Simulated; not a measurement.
# Bi4Fe4O12, PBE +U: a self-consistent calculation at fixed positions

Program: an electronic-structure code (development build), plane waves with its own PAW datasets. The cell matches entry 4501315 of the Crystallography Open Database, at 1.022 times its volume per atom.

## Input

Lengths are in Å, energies in eV and positions fractional. Keys for the starting density, mixing and convergence are left out.

```yaml
crystal:
  lattice:
    - [2.80208638, -1.61779126, 9.29076855]
    - [-2.80208638, 1.61778119, 4.64538427]
    - [2.80208638, 4.85335363, 0.0]
  atoms:
    - { symbol: Bi, position: [0.0006, 0.0006, 0.0] }
    - { symbol: Bi, position: [0.5006, 0.0006, 0.5] }
    - { symbol: Bi, position: [0.0006, 0.5006, 0.5] }
    - { symbol: Bi, position: [0.5006, 0.5006, 0.0] }
    - { symbol: Fe, position: [0.2207, 0.2207, 0.0] }
    - { symbol: Fe, position: [0.7207, 0.2207, 0.5] }
    - { symbol: Fe, position: [0.2207, 0.7207, 0.5] }
    - { symbol: Fe, position: [0.7207, 0.7207, 0.0] }
    - { symbol: O, position: [0.16885, 0.5261, 0.23285] }
    - { symbol: O, position: [0.66885, 0.5261, 0.73285] }
    - { symbol: O, position: [0.23105, 0.4017, 0.70495] }
    - { symbol: O, position: [0.73105, 0.4017, 0.20495] }
    - { symbol: O, position: [0.4639, 0.936, 0.0622] }
    - { symbol: O, position: [0.9639, 0.936, 0.5622] }
    - { symbol: O, position: [0.16885, 0.0261, 0.26715] }
    - { symbol: O, position: [0.66885, 0.0261, 0.76715] }
    - { symbol: O, position: [0.23105, 0.9017, 0.79505] }
    - { symbol: O, position: [0.73105, 0.9017, 0.29505] }
    - { symbol: O, position: [0.4639, 0.436, 0.4378] }
    - { symbol: O, position: [0.9639, 0.436, 0.9378] }
kpoints:
  mp_grid: { grid: [3, 4, 3], shift: [0.5, 0.5, 0.5] }
magnetization:
  spin_polarized: true
scf:
  occupations: { method: fermi_dirac, width: 0.0145 }
hamiltonian:
  pseudopotentials: { kind: paw }
  xc: pbe
  hubbard:
    projectors: all-electron-ortho-atomic
    sites: [{ species: Fe, l: d, u_eff: 4.77 }]
basis:
  ecutwfc: 420
```

## Result

- Free energy: -74304.1692 eV per cell, -3715.2085 eV per atom (its zero depends on the PAW datasets)
- Energy extrapolated to zero smearing: -74304.1692 eV per cell
- Valence electrons: 196
- k-points at the start of the run: 18 (the crystal's symmetry wasn't imposed)
- Spin: collinear
- Total spin moment of the cell: about 0.0 μB

Electrons near each atom are the smooth valence density's integral over a sphere (radii in Å: Bi 1.40, Fe 1.40, O 0.95). The spheres may overlap, only waves up to 11 Å⁻¹ are summed, and the values aren't ionic charges. The spin moments are the program's own, from other spheres that don't overlap.

| Atom | Electrons | Spin moment, μB |
|---|---|---|
| Bi 1 | 12.63 | 0.00 |
| Bi 2 | 12.63 | 0.00 |
| Bi 3 | 12.63 | 0.00 |
| Bi 4 | 12.63 | 0.00 |
| Fe 5 | 15.73 | 3.85 |
| Fe 6 | 15.73 | 3.85 |
| Fe 7 | 15.73 | -3.85 |
| Fe 8 | 15.73 | -3.85 |
| O 9 | 5.68 | 0.04 |
| O 10 | 5.68 | 0.04 |
| O 11 | 5.68 | 0.04 |
| O 12 | 5.68 | 0.04 |
| O 13 | 5.68 | 0.04 |
| O 14 | 5.68 | 0.04 |
| O 15 | 5.68 | -0.04 |
| O 16 | 5.68 | -0.04 |
| O 17 | 5.68 | -0.04 |
| O 18 | 5.68 | -0.04 |
| O 19 | 5.68 | -0.04 |
| O 20 | 5.68 | -0.04 |

Long-wave Fourier components of the smooth valence density, as its integral over the cell times exp(-iG·r), in electrons:

| h k l | d, Å | Re | Im |
|---|---|---|---|
| 2 0 0 | 3.982 | -19.9 | -31.9 |
| 1 1 -1 | 3.982 | -19.9 | -31.9 |
| 1 1 1 | 3.982 | -19.9 | -31.9 |
| 3 1 -1 | 2.830 | 51.7 | 17.0 |
| 3 1 1 | 2.830 | 51.7 | 17.0 |
| 2 2 0 | 2.830 | 51.7 | 17.0 |
| 1 -1 1 | 2.802 | 52.8 | 0.00 |
| 1 -1 -1 | 2.802 | 52.8 | 0.00 |
| 0 0 2 | 2.802 | 52.8 | 0.00 |
| 3 0 -1 | 2.399 | 16.6 | -14.3 |
| 2 1 -2 | 2.399 | -16.6 | 14.3 |
| 3 0 1 | 2.399 | -16.6 | 14.3 |
| 1 2 -1 | 2.399 | 16.6 | -14.3 |
| 1 2 1 | 2.399 | -16.6 | 14.3 |

This state isn't known to be the ground state.
